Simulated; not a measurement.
# As2Rh2, r2SCAN with spin-orbit coupling: a self-consistent calculation at fixed positions

Program: an electronic-structure code (development build), plane waves with its own PAW datasets. The cell is a known structure type with other elements put in, at an estimated volume. It was generated, and needn't be a real material.

## Input

Lengths are in Å, energies in eV and positions fractional. Keys for the starting density, mixing and convergence are left out.

```yaml
crystal:
  lattice:
    - [1.908283, 3.30524, 0.0]
    - [-1.908283, 3.30524, 0.0]
    - [0.0, 0.0, 5.236037]
  atoms:
    - { symbol: As, position: [0.3333, 0.3334, 0.25] }
    - { symbol: As, position: [0.6666, 0.6667, 0.75] }
    - { symbol: Rh, position: [0.0, 0.0, 0.0], spin: 1, spin_axis: [0.0, 0.0, 1.0] }
    - { symbol: Rh, position: [0.0, 0.0, 0.5], spin: 1, spin_axis: [0.0, 0.0, 1.0] }
kpoints:
  mp_grid: { grid: [5, 5, 4], shift: [0.0, 0.0, 0.5] }
magnetization:
  noncollinear: true
  spin_orbit: true
scf:
  occupations: { method: gaussian, width: 0.0597 }
hamiltonian:
  pseudopotentials: { kind: paw_fr }
  xc: r2scan
basis:
  ecutwfc: 500
```

## Result

- Free energy: -22541.6341 eV per cell, -5635.4085 eV per atom (its zero depends on the PAW datasets)
- Energy extrapolated to zero smearing: -22541.6323 eV per cell
- Valence electrons: 64
- k-points at the start of the run: 30
- Spin: spinor wavefunctions, with every site's spin moment under 0.01 μB

Electrons near each atom are the smooth valence density's integral over a sphere (radii in Å: As 1.40, Rh 1.40). The spheres may overlap, only waves up to 11 Å⁻¹ are summed, and the values aren't ionic charges.

| Atom | Electrons |
|---|---|
| As 1 | 14.22 |
| As 2 | 14.22 |
| Rh 3 | 16.52 |
| Rh 4 | 16.52 |

Long-wave Fourier components of the smooth valence density, as the integral over the cell of the density times exp(-iG·r), in electrons:

| h k l | d, Å | Re | Im |
|---|---|---|---|
| 0 1 0 | 3.305 | 12.5 | 0.00 |
| 1 0 0 | 3.305 | 12.5 | 0.00 |
| 1 1 0 | 3.305 | 12.5 | 0.00 |
| 0 1 1 | 2.795 | -16.5 | 0.01 |
| 0 1 -1 | 2.795 | 16.5 | -0.01 |
| 1 0 1 | 2.795 | -16.5 | -0.01 |
| 1 0 -1 | 2.795 | 16.5 | 0.01 |
| 1 1 1 | 2.795 | 16.5 | 0.00 |
| 1 1 -1 | 2.795 | -16.5 | 0.00 |
| 0 0 2 | 2.618 | 0.75 | 0.00 |
| 0 1 2 | 2.052 | 21.2 | 0.00 |
| 0 1 -2 | 2.052 | 21.2 | 0.00 |
| 1 0 2 | 2.052 | 21.2 | 0.00 |
| 1 0 -2 | 2.052 | 21.2 | 0.00 |

This state isn't known to be the ground state.
